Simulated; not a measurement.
# Si2Cu2Au2, PBE: a self-consistent calculation at fixed positions

Program: an electronic-structure code (development build), plane waves with its own PAW datasets. The cell is a known structure type with other elements put in, then strained and with its atoms displaced. It was generated, and needn't be a real material.

## Input

Lengths are in Å, energies in eV and positions fractional. Keys for the starting density, mixing and convergence are left out.

```yaml
crystal:
  lattice:
    - [3.969464, -0.060619, 0.168451]
    - [-2.037229, 3.411419, -0.162542]
    - [0.296439, -0.159141, 7.132445]
  atoms:
    - { symbol: Si, position: [0.340775, 0.721306, 0.797659] }
    - { symbol: Si, position: [0.691585, 0.341171, 0.274334] }
    - { symbol: Cu, position: [0.993324, 0.980776, 0.997472] }
    - { symbol: Cu, position: [0.983361, 0.980497, 0.520758] }
    - { symbol: Au, position: [0.316029, 0.634339, 0.214674] }
    - { symbol: Au, position: [0.650487, 0.361506, 0.74525] }
kpoints:
  mp_grid: { grid: [5, 5, 3], shift: [0.5, 0.0, 0.0] }
magnetization:
  spin_polarized: false
scf:
  occupations: { method: fermi_dirac }
  lower_state_search: "off"
hamiltonian:
  pseudopotentials: { kind: paw }
  xc: pbe
basis:
  ecutwfc: 420
```

## Result

- Free energy: -40818.4376 eV per cell, -6803.0729 eV per atom (its zero depends on the PAW datasets)
- Energy extrapolated to zero smearing: -40818.3959 eV per cell
- Valence electrons: 84
- k-points at the start of the run: 38
- Spin: not polarised

Electrons near each atom are the smooth valence density's integral over a sphere (radii in Å: Si 1.40, Cu 1.40, Au 1.40). The spheres may overlap, only waves up to 11 Å⁻¹ are summed, and the values aren't ionic charges.

| Atom | Electrons |
|---|---|
| Si 1 | 3.92 |
| Si 2 | 3.89 |
| Cu 3 | 18.53 |
| Cu 4 | 18.26 |
| Au 5 | 18.30 |
| Au 6 | 18.27 |

Long-wave Fourier components of the smooth valence density, as its integral over the cell times exp(-iG·r), in electrons:

| h k l | d, Å | Re | Im |
|---|---|---|---|
| 0 0 1 | 7.108 | 3.88 | 2.94 |
| 0 0 2 | 3.554 | 2.56 | -8.65 |
| 1 -1 0 | 3.457 | 20.2 | -2.49 |
| 0 1 0 | 3.377 | 12.5 | 3.71 |
| 1 0 0 | 3.374 | 16.5 | 1.01 |
| 1 -1 1 | 3.232 | 20.1 | 6.37 |
| 1 0 1 | 3.107 | -19.5 | -4.44 |
| 0 1 -1 | 3.103 | -17.0 | 0.03 |
| 0 1 1 | 3.000 | 14.0 | 5.14 |
| 1 -1 -1 | 2.999 | -21.2 | -1.85 |
| 1 0 -1 | 2.992 | 17.5 | -3.56 |
| 1 -1 2 | 2.604 | 36.9 | -1.20 |
| 1 0 2 | 2.509 | 32.7 | 0.77 |
| 0 1 -2 | 2.503 | 35.4 | 4.04 |

This state isn't known to be the ground state.
